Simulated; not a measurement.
# Ca2Rh2O6, r2SCAN: a self-consistent calculation at fixed positions

Program: an electronic-structure code (development build), plane waves with its own PAW datasets. The cell is a known structure type with other elements put in, at an estimated volume. It was generated, and needn't be a real material.

## Input

Lengths are in Å, energies in eV and positions fractional. Keys for the starting density, mixing and convergence are left out.

```yaml
crystal:
  lattice:
    - [3.123638, 0.0, 0.0]
    - [1.561819, -4.920777, 0.0]
    - [0.0, 0.0, -7.269364]
  atoms:
    - { symbol: Ca, position: [0.25019, 0.49962, 0.75] }
    - { symbol: Ca, position: [0.74981, 0.50038, 0.25] }
    - { symbol: Rh, position: [0.0, 0.0, 0.0] }
    - { symbol: Rh, position: [0.0, 0.0, 0.5] }
    - { symbol: O, position: [0.92539, 0.14922, 0.75] }
    - { symbol: O, position: [0.07461, 0.85078, 0.25] }
    - { symbol: O, position: [0.62679, 0.74642, 0.94954] }
    - { symbol: O, position: [0.37321, 0.25358, 0.44954] }
    - { symbol: O, position: [0.37321, 0.25358, 0.05046] }
    - { symbol: O, position: [0.62679, 0.74642, 0.55046] }
kpoints:
  mp_grid: { grid: [6, 4, 3], shift: [0.0, 0.5, 0.5] }
magnetization:
  spin_polarized: false
scf:
  occupations: { method: fermi_dirac, width: 0.1083 }
  lower_state_search: "off"
hamiltonian:
  pseudopotentials: { kind: paw }
  xc: r2scan
basis:
  ecutwfc: 500
```

## Result

- Free energy: -19888.9105 eV per cell, -1988.8910 eV per atom (its zero depends on the PAW datasets)
- Energy extrapolated to zero smearing: -19888.7846 eV per cell
- Valence electrons: 90
- k-points at the start of the run: 24
- Spin: not polarised

Electrons near each atom are the smooth valence density's integral over a sphere (radii in Å: Ca 1.40, Rh 1.40, O 0.95). The spheres may overlap, only waves up to 11 Å⁻¹ are summed, and the values aren't ionic charges.

| Atom | Electrons |
|---|---|
| Ca 1 | 8.61 |
| Ca 2 | 8.61 |
| Rh 3 | 16.78 |
| Rh 4 | 16.78 |
| O 5 | 5.75 |
| O 6 | 5.75 |
| O 7 | 5.69 |
| O 8 | 5.69 |
| O 9 | 5.69 |
| O 10 | 5.69 |

Long-wave Fourier components of the smooth valence density, as its integral over the cell times exp(-iG·r), in electrons:

| h k l | d, Å | Re | Im |
|---|---|---|---|
| 0 1 0 | 4.921 | 18.3 | 0.00 |
| 0 1 1 | 4.075 | 1.89 | 0.00 |
| 0 1 -1 | 4.075 | -1.89 | 0.00 |
| 0 0 2 | 3.635 | 17.0 | 0.00 |
| 1 0 0 | 2.977 | 16.3 | 0.00 |
| 1 1 0 | 2.977 | 16.3 | 0.00 |
| 0 1 2 | 2.924 | 26.0 | 0.00 |
| 0 1 -2 | 2.924 | 26.0 | 0.00 |
| 1 0 1 | 2.755 | 2.84 | 0.00 |
| 1 0 -1 | 2.755 | -2.84 | 0.00 |
| 1 1 1 | 2.755 | -2.84 | 0.00 |
| 1 1 -1 | 2.755 | 2.84 | 0.00 |
| 0 2 0 | 2.460 | 8.97 | 0.00 |
| 0 2 1 | 2.330 | 7.00 | 0.00 |

This state isn't known to be the ground state.
